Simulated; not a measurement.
# Pt4Hg2Se6, a composed functional: a self-consistent calculation at fixed positions

Program: an electronic-structure code (development build), plane waves with its own PAW datasets. The cell is strained, with displaced atoms. It was generated, and needn't be a real material.

## Input

Lengths are in Å, energies in eV and positions fractional. Keys for the starting density, mixing and convergence are left out.

```yaml
crystal:
  lattice:
    - [7.399806, -0.003505, 0.023232]
    - [-0.003505, 7.422797, -0.005247]
    - [0.016743, -0.003782, 5.258826]
  atoms:
    - { symbol: Pt, position: [0.987516, 0.001342, 0.985012] }
    - { symbol: Pt, position: [0.50547, 0.010651, 0.991344] }
    - { symbol: Pt, position: [0.006548, 0.500517, 0.012429] }
    - { symbol: Pt, position: [0.50998, 0.490079, 0.006461] }
    - { symbol: Hg, position: [0.328995, 0.668762, 0.355504] }
    - { symbol: Hg, position: [0.649172, 0.339204, 0.641941] }
    - { symbol: Se, position: [0.824129, 0.178778, 0.245169] }
    - { symbol: Se, position: [0.82702, 0.635954, 0.244857] }
    - { symbol: Se, position: [0.350431, 0.18151, 0.249799] }
    - { symbol: Se, position: [0.182953, 0.824012, 0.743974] }
    - { symbol: Se, position: [0.622826, 0.820742, 0.746911] }
    - { symbol: Se, position: [0.177433, 0.365326, 0.75] }
kpoints:
  mp_grid: { grid: [3, 3, 4], shift: [0.0, 0.0, 0.0] }
magnetization:
  spin_polarized: false
scf:
  occupations: { method: tetrahedron }
  lower_state_search: "off"
hamiltonian:
  pseudopotentials: { kind: paw }
  xc: { exchange: { rpbe: 0.28, b88: 0.72 }, correlation: pbe }
basis:
  ecutwfc: 420
```

## Result

- Free energy: -110785.0408 eV per cell, -9232.0867 eV per atom (its zero depends on the PAW datasets)
- Valence electrons: 208
- k-points at the start of the run: 19
- Spin: not polarised

Electrons near each atom are the smooth valence density's integral over a sphere (radii in Å: Pt 1.40, Hg 1.40, Se 1.40). The spheres may overlap, only waves up to 11 Å⁻¹ are summed, and the values aren't ionic charges.

| Atom | Electrons |
|---|---|
| Pt 1 | 16.99 |
| Pt 2 | 17.38 |
| Pt 3 | 17.52 |
| Pt 4 | 16.83 |
| Hg 5 | 18.57 |
| Hg 6 | 18.62 |
| Se 7 | 15.03 |
| Se 8 | 15.39 |
| Se 9 | 15.15 |
| Se 10 | 15.01 |
| Se 11 | 15.29 |
| Se 12 | 15.24 |

Long-wave Fourier components of the smooth valence density, as the integral over the cell of the density times exp(-iG·r), in electrons:

| h k l | d, Å | Re | Im |
|---|---|---|---|
| 0 1 0 | 7.423 | -12.6 | -1.87 |
| 1 0 0 | 7.400 | -12.8 | -1.26 |
| 0 0 1 | 5.259 | 39.3 | 0.28 |
| 1 -1 0 | 5.243 | -11.0 | -0.79 |
| 1 1 0 | 5.238 | 8.11 | 2.27 |
| 1 0 1 | 4.299 | 16.8 | -0.40 |
| 0 1 -1 | 4.294 | 15.5 | -6.17 |
| 0 1 1 | 4.288 | 3.24 | 0.87 |
| 1 0 -1 | 4.274 | 4.38 | 7.14 |
| 1 -1 1 | 3.723 | 2.35 | 1.41 |
| 1 1 1 | 3.718 | -18.0 | 3.41 |
| 0 2 0 | 3.711 | 3.41 | 0.79 |
| 1 1 -1 | 3.705 | -18.3 | 0.49 |
| 1 -1 -1 | 3.703 | 13.6 | -0.28 |

This state isn't known to be the ground state.
